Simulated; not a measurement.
# Au2GaY, PBE: a self-consistent calculation at fixed positions

Program: an electronic-structure code (development build), plane waves with its own PAW datasets. The cell is a known structure type with other elements put in, then strained and with its atoms displaced. It was generated, and needn't be a real material.

## Input

Lengths are in Å, energies in eV and positions fractional. Keys for the starting density, mixing and convergence are left out.

```yaml
crystal:
  lattice:
    - [-0.024399, 3.439978, 3.560493]
    - [3.56525, 0.124623, 3.411471]
    - [3.561269, 3.286975, 0.128604]
  atoms:
    - { symbol: Au, position: [0.265608, 0.230463, 0.263124] }
    - { symbol: Au, position: [0.75279, 0.764225, 0.732752] }
    - { symbol: Ga, position: [0.94259, 0.03371, 0.998606] }
    - { symbol: "Y", position: [0.479463, 0.545793, 0.514747] }
kpoints:
  mp_grid: { grid: [5, 5, 5], shift: [0.5, 0.0, 0.0] }
magnetization:
  spin_polarized: false
scf:
  occupations: { method: fermi_dirac, width: 0.1292 }
  lower_state_search: "off"
hamiltonian:
  pseudopotentials: { kind: paw }
  xc: pbe
basis:
  ecutwfc: 420
```

## Result

- Free energy: -33932.6926 eV per cell, -8483.1732 eV per atom (its zero depends on the PAW datasets)
- Energy extrapolated to zero smearing: -33932.6475 eV per cell
- Valence electrons: 62
- k-points at the start of the run: 63
- Spin: not polarised

Electrons near each atom are the smooth valence density's integral over a sphere (radii in Å: Au 1.40, Ga 1.40, Y 1.40). The spheres may overlap, only waves up to 11 Å⁻¹ are summed, and the values aren't ionic charges.

| Atom | Electrons |
|---|---|
| Au 1 | 17.92 |
| Au 2 | 17.87 |
| Ga 3 | 11.87 |
| Y 4 | 8.97 |

Long-wave Fourier components of the smooth valence density, as its integral over the cell times exp(-iG·r), in electrons:

| h k l | d, Å | Re | Im |
|---|---|---|---|
| 1 0 0 | 4.087 | 1.63 | 2.85 |
| 1 1 1 | 4.050 | 4.37 | 3.36 |
| 0 1 0 | 3.845 | 6.55 | -0.18 |
| 0 0 1 | 3.839 | 0.89 | 0.69 |
| 0 1 1 | 3.575 | -11.3 | -5.18 |
| 1 1 0 | 3.413 | -10.4 | 1.53 |
| 1 0 1 | 3.293 | -10.4 | 4.77 |
| 1 0 -1 | 2.475 | 30.6 | 2.30 |
| 2 1 1 | 2.474 | 30.0 | 1.85 |
| 1 2 1 | 2.462 | 30.4 | -2.67 |
| 1 -1 0 | 2.432 | 28.7 | 4.49 |
| 1 1 2 | 2.413 | 29.9 | -0.26 |
| 0 1 -1 | 2.278 | 27.7 | -2.28 |
| 1 -1 -1 | 2.156 | 4.15 | 2.22 |

This state isn't known to be the ground state.
